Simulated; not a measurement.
# NbN, r2SCAN: a self-consistent calculation at fixed positions

Program: an electronic-structure code (development build), plane waves with its own PAW datasets. The cell is a known structure type with other elements put in, at an estimated volume. It was generated, and needn't be a real material.

## Input

Lengths are in Å, energies in eV and positions fractional. Keys for the starting density, mixing and convergence are left out.

```yaml
crystal:
  lattice:
    - [0.0, 2.23876196, 2.23876196]
    - [2.23876196, 0.0, 2.23876196]
    - [2.23876196, 2.23876196, 0.0]
  atoms:
    - { symbol: Nb, position: [0.0, 0.0, 0.0], spin: 2.0 }
    - { symbol: "N", position: [0.5, 0.5, 0.5] }
kpoints:
  mp_grid: { grid: [7, 7, 7], shift: [0.0, 0.0, 0.0] }
magnetization:
  spin_polarized: true
scf:
  occupations: { method: fermi_dirac }
hamiltonian:
  pseudopotentials: { kind: paw }
  xc: r2scan
basis:
  ecutwfc: 500
```

## Result

- Free energy: -4950.6429 eV per cell, -2475.3214 eV per atom (its zero depends on the PAW datasets)
- Energy extrapolated to zero smearing: -4950.6273 eV per cell
- Valence electrons: 18
- k-points at the start of the run: 20
- Spin: collinear, with every site's spin moment under 0.01 μB

Electrons near each atom are the smooth valence density's integral over a sphere (radii in Å: Nb 1.40, N 1.02). The spheres may overlap, only waves up to 11 Å⁻¹ are summed, and the values aren't ionic charges.

| Atom | Electrons |
|---|---|
| Nb 1 | 11.55 |
| N 2 | 5.04 |

Long-wave Fourier components of the smooth valence density, as its integral over the cell times exp(-iG·r), in electrons:

| h k l | d, Å | Re | Im |
|---|---|---|---|
| 0 0 1 | 2.585 | 2.64 | 0.00 |
| 0 1 0 | 2.585 | 2.64 | 0.00 |
| 1 0 0 | 2.585 | 2.64 | 0.00 |
| 1 1 1 | 2.585 | 2.64 | 0.00 |
| 0 1 1 | 2.239 | 7.02 | 0.00 |
| 1 0 1 | 2.239 | 7.02 | 0.00 |
| 1 1 0 | 2.239 | 7.02 | 0.00 |
| 0 1 -1 | 1.583 | 3.32 | 0.00 |
| 1 0 -1 | 1.583 | 3.32 | 0.00 |
| 1 1 2 | 1.583 | 3.32 | 0.00 |
| 1 -1 0 | 1.583 | 3.32 | 0.00 |
| 1 2 1 | 1.583 | 3.32 | 0.00 |
| 2 1 1 | 1.583 | 3.32 | 0.00 |
| 1 1 -1 | 1.350 | 0.48 | 0.00 |

This state isn't known to be the ground state.
